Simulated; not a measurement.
# Rb3Cl6Sc, a composed functional: a self-consistent calculation at fixed positions

Program: an electronic-structure code (development build), plane waves with its own PAW datasets. The cell is strained, with displaced atoms. It was generated, and needn't be a real material.

## Input

Lengths are in Å, energies in eV and positions fractional. Keys for the starting density, mixing and convergence are left out.

```yaml
crystal:
  lattice:
    - [-0.07477, 5.383969, 5.400375]
    - [5.369692, -0.007692, 5.333298]
    - [5.408498, 5.355698, -0.046499]
  atoms:
    - { symbol: Rb, position: [0.239095, 0.250806, 0.242291] }
    - { symbol: Rb, position: [0.738694, 0.75756, 0.751448] }
    - { symbol: Rb, position: [0.491911, 0.502038, 0.515259] }
    - { symbol: Cl, position: [0.254169, 0.770761, 0.753613] }
    - { symbol: Cl, position: [0.757777, 0.238629, 0.760152] }
    - { symbol: Cl, position: [0.774057, 0.233262, 0.213994] }
    - { symbol: Cl, position: [0.222013, 0.78028, 0.218806] }
    - { symbol: Cl, position: [0.77753, 0.761508, 0.215394] }
    - { symbol: Cl, position: [0.231851, 0.232567, 0.775277] }
    - { symbol: Sc, position: [0.990424, 0.013822, 0.984772] }
kpoints:
  mp_grid: { grid: [3, 3, 3], shift: [0.0, 0.0, 0.0] }
magnetization:
  spin_polarized: false
scf:
  occupations: { method: fermi_dirac }
  lower_state_search: "off"
hamiltonian:
  pseudopotentials: { kind: paw }
  xc:
    exchange: { pbe: { weight: 1.0, kappa: 0.65, mu: 0.2233 } }
    correlation: pbe
basis:
  ecutwfc: 420
```

## Result

- Free energy: -18425.8674 eV per cell, -1842.5867 eV per atom (its zero depends on the PAW datasets)
- Energy extrapolated to zero smearing: -18425.8674 eV per cell
- Valence electrons: 80
- k-points at the start of the run: 14
- Spin: not polarised

Electrons near each atom are the smooth valence density's integral over a sphere (radii in Å: Rb 1.40, Cl 1.28, Sc 1.40). The spheres may overlap, only waves up to 11 Å⁻¹ are summed, and the values aren't ionic charges.

| Atom | Electrons |
|---|---|
| Rb 1 | 7.41 |
| Rb 2 | 7.41 |
| Rb 3 | 7.58 |
| Cl 4 | 6.25 |
| Cl 5 | 6.27 |
| Cl 6 | 6.24 |
| Cl 7 | 6.24 |
| Cl 8 | 6.24 |
| Cl 9 | 6.25 |
| Sc 10 | 9.57 |

Long-wave Fourier components of the smooth valence density, as its integral over the cell times exp(-iG·r), in electrons:

| h k l | d, Å | Re | Im |
|---|---|---|---|
| 1 0 0 | 6.297 | 5.81 | 0.10 |
| 0 0 1 | 6.253 | 7.74 | 1.87 |
| 0 1 0 | 6.194 | 6.35 | -0.74 |
| 1 1 1 | 6.182 | 5.34 | 1.08 |
| 0 1 1 | 5.426 | 14.0 | -0.95 |
| 1 1 0 | 5.389 | 13.9 | -1.57 |
| 1 0 1 | 5.374 | 14.0 | -1.45 |
| 1 0 -1 | 3.864 | 15.0 | 3.35 |
| 1 -1 0 | 3.831 | 14.5 | 1.61 |
| 2 1 1 | 3.812 | 14.3 | 0.40 |
| 1 1 2 | 3.805 | 14.6 | -0.45 |
| 0 1 -1 | 3.798 | 14.6 | -1.22 |
| 1 2 1 | 3.784 | 14.5 | -0.26 |
| 1 -1 -1 | 3.293 | 2.96 | 0.01 |

This state isn't known to be the ground state.
